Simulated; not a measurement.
# MgO, PBE: a self-consistent calculation at fixed positions

Program: an electronic-structure code (development build), plane waves with its own PAW datasets. The cell matches entry 9006482 of the Crystallography Open Database, at 0.988 times its volume per atom.

## Input

Lengths are in Å, energies in eV and positions fractional. Keys for the starting density, mixing and convergence are left out.

```yaml
crystal:
  lattice:
    - [0.0, 2.21195136, 2.21195136]
    - [2.21195136, 0.0, 2.21195136]
    - [2.21195136, 2.21195136, 0.0]
  atoms:
    - { symbol: Mg, position: [0.0, 0.0, 0.0] }
    - { symbol: O, position: [0.5, 0.5, 0.5] }
kpoints:
  mp_grid: { grid: [7, 7, 7], shift: [0.0, 0.0, 0.0] }
magnetization:
  spin_polarized: false
scf:
  occupations: { method: fermi_dirac, width: 0.0666 }
  lower_state_search: "off"
hamiltonian:
  pseudopotentials: { kind: paw }
  xc: pbe
basis:
  ecutwfc: 420
```

## Result

- Free energy: -2494.0249 eV per cell, -1247.0125 eV per atom (its zero depends on the PAW datasets)
- Energy extrapolated to zero smearing: -2494.0249 eV per cell
- Valence electrons: 16
- k-points at the start of the run: 20
- Spin: not polarised

Electrons near each atom are the smooth valence density's integral over a sphere (radii in Å: Mg 1.40, O 0.95). The spheres may overlap, only waves up to 11 Å⁻¹ are summed, and the values aren't ionic charges.

| Atom | Electrons |
|---|---|
| Mg 1 | 9.31 |
| O 2 | 5.70 |

Long-wave Fourier components of the smooth valence density, as its integral over the cell times exp(-iG·r), in electrons:

| h k l | d, Å | Re | Im |
|---|---|---|---|
| 0 0 1 | 2.554 | 2.56 | 0.00 |
| 0 1 0 | 2.554 | 2.56 | 0.00 |
| 1 0 0 | 2.554 | 2.56 | 0.00 |
| 1 1 1 | 2.554 | 2.56 | 0.00 |
| 0 1 1 | 2.212 | 9.58 | 0.00 |
| 1 0 1 | 2.212 | 9.58 | 0.00 |
| 1 1 0 | 2.212 | 9.58 | 0.00 |
| 0 1 -1 | 1.564 | 6.70 | 0.00 |
| 1 0 -1 | 1.564 | 6.70 | 0.00 |
| 1 1 2 | 1.564 | 6.70 | 0.00 |
| 1 2 1 | 1.564 | 6.70 | 0.00 |
| 1 -1 0 | 1.564 | 6.70 | 0.00 |
| 2 1 1 | 1.564 | 6.70 | 0.00 |
| 0 1 2 | 1.334 | 2.71 | 0.00 |

This state isn't known to be the ground state.
